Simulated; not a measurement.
# InAg2Tb, a composed functional: a self-consistent calculation at fixed positions

Program: an electronic-structure code (development build), plane waves with its own PAW datasets. The cell is a known structure type with other elements put in, at an estimated volume. It was generated, and needn't be a real material.

## Input

Lengths are in Å, energies in eV and positions fractional. Keys for the starting density, mixing and convergence are left out.

```yaml
crystal:
  lattice:
    - [0.0, 3.490609, 3.490609]
    - [3.490609, 0.0, 3.490609]
    - [3.490609, 3.490609, 0.0]
  atoms:
    - { symbol: In, position: [0.5, 0.5, 0.5] }
    - { symbol: Ag, position: [0.25, 0.25, 0.25] }
    - { symbol: Ag, position: [0.75, 0.75, 0.75] }
    - { symbol: Tb, position: [0.0, 0.0, 0.0] }
kpoints:
  mp_grid: { grid: [3, 3, 3], shift: [0, 0, 0] }
magnetization:
  spin_polarized: false
scf:
  occupations: { method: fermi_dirac }
hamiltonian:
  pseudopotentials: { kind: paw }
  xc: { exchange: pbesol, correlation: pbesol, exx: { coeff: 0.341 } }
basis:
  ecutwfc: 420
```

## Result

The hybrid ran on the mesh above. Its free energy and density were then corrected to a 5×5×5 mesh, by adding the change that a PBEsol run showed between the two meshes.

- Free energy: -30534.0275 eV per cell, -7633.5069 eV per atom (its zero depends on the PAW datasets)
- Valence electrons: 70
- Spin: not polarised

Electrons near each atom are the smooth valence density's integral over a sphere (radii in Å: In 1.40, Ag 1.40, Tb 1.40). The spheres may overlap, only waves up to 11 Å⁻¹ are summed, and the values aren't ionic charges.

| Atom | Electrons |
|---|---|
| In 1 | 11.47 |
| Ag 2 | 18.15 |
| Ag 3 | 18.15 |
| Tb 4 | 16.64 |

Long-wave Fourier components of the smooth valence density, as its integral over the cell times exp(-iG·r), in electrons:

| h k l | d, Å | Re | Im |
|---|---|---|---|
| 0 0 1 | 4.031 | 4.42 | 0.00 |
| 0 1 0 | 4.031 | 4.43 | 0.00 |
| 1 0 0 | 4.031 | 4.42 | 0.00 |
| 1 1 1 | 4.031 | 4.42 | 0.00 |
| 0 1 1 | 3.491 | -6.67 | 0.00 |
| 1 0 1 | 3.491 | -6.67 | 0.00 |
| 1 1 0 | 3.491 | -6.67 | 0.00 |
| 0 1 -1 | 2.468 | 37.1 | 0.00 |
| 1 0 -1 | 2.468 | 37.2 | 0.00 |
| 1 1 2 | 2.468 | 37.1 | 0.00 |
| 1 2 1 | 2.468 | 37.2 | 0.00 |
| 1 -1 0 | 2.468 | 37.2 | 0.00 |
| 2 1 1 | 2.468 | 37.2 | 0.00 |
| 0 1 2 | 2.105 | 3.05 | 0.00 |

This state isn't known to be the ground state.
